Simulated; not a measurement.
# Tb2As2, PBE +U: a self-consistent calculation at fixed positions

Program: an electronic-structure code (development build), plane waves with its own PAW datasets. The cell matches entry 1008992 of the Crystallography Open Database, at 1.008 times its volume per atom.

## Input

Lengths are in Å, energies in eV and positions fractional. Keys for the starting density, mixing and convergence are left out.

```yaml
crystal:
  lattice:
    - [2.91992855, 2.91992855, 5.8398571]
    - [5.8398571, 2.91992855, 2.91992855]
    - [2.91992855, 5.8398571, 2.91992855]
  atoms:
    - { symbol: Tb, position: [0.25, 0.25, 0.25] }
    - { symbol: Tb, position: [0.75, 0.75, 0.75] }
    - { symbol: As, position: [0.0, 0.0, 0.0] }
    - { symbol: As, position: [0.5, 0.5, 0.5] }
kpoints:
  mp_grid: { grid: [5, 5, 5], shift: [0.0, 0.0, 0.0] }
magnetization:
  spin_polarized: true
scf:
  occupations: { method: fermi_dirac, width: 0.0281 }
hamiltonian:
  pseudopotentials: { kind: paw }
  xc: pbe
  hubbard:
    projectors: all-electron-ortho-atomic
    sites: [{ species: Tb, l: f, u_eff: 2.59 }]
basis:
  ecutwfc: 420
```

## Result

- Free energy: -29605.3012 eV per cell, -7401.3253 eV per atom (its zero depends on the PAW datasets)
- Energy extrapolated to zero smearing: -29605.3007 eV per cell
- Valence electrons: 68
- k-points at the start of the run: 19
- Spin: collinear
- Total spin moment of the cell: about 12.0 μB

Electrons near each atom are the smooth valence density's integral over a sphere (radii in Å: Tb 1.40, As 1.40). The spheres may overlap, only waves up to 11 Å⁻¹ are summed, and the values aren't ionic charges. The spin moments are the program's own, from other spheres that don't overlap.

| Atom | Electrons | Spin moment, μB |
|---|---|---|
| Tb 1 | 16.71 | 5.97 |
| Tb 2 | 16.71 | 5.97 |
| As 3 | 14.27 | -0.06 |
| As 4 | 14.27 | -0.06 |

Long-wave Fourier components of the smooth valence density, as its integral over the cell times exp(-iG·r), in electrons:

| h k l | d, Å | Re | Im |
|---|---|---|---|
| 2 2 2 | 3.372 | -3.16 | 0.00 |
| 1 0 1 | 3.372 | -3.15 | 0.00 |
| 1 1 0 | 3.372 | -3.15 | 0.00 |
| 0 1 1 | 3.372 | -3.15 | 0.00 |
| 1 2 1 | 2.920 | 42.3 | 0.00 |
| 1 1 2 | 2.920 | 42.3 | 0.00 |
| 2 1 1 | 2.920 | 42.3 | 0.00 |
| 3 2 3 | 2.065 | 30.5 | 0.00 |
| 0 1 -1 | 2.065 | 30.5 | 0.00 |
| 1 0 -1 | 2.065 | 30.5 | 0.00 |
| 1 -1 0 | 2.065 | 30.5 | 0.00 |
| 2 3 3 | 2.065 | 30.5 | 0.00 |
| 3 3 2 | 2.065 | 30.5 | 0.00 |
| 3 4 3 | 1.761 | -0.30 | 0.00 |

This state isn't known to be the ground state. An open f shell has many self-consistent states, and a run often ends in a higher one.
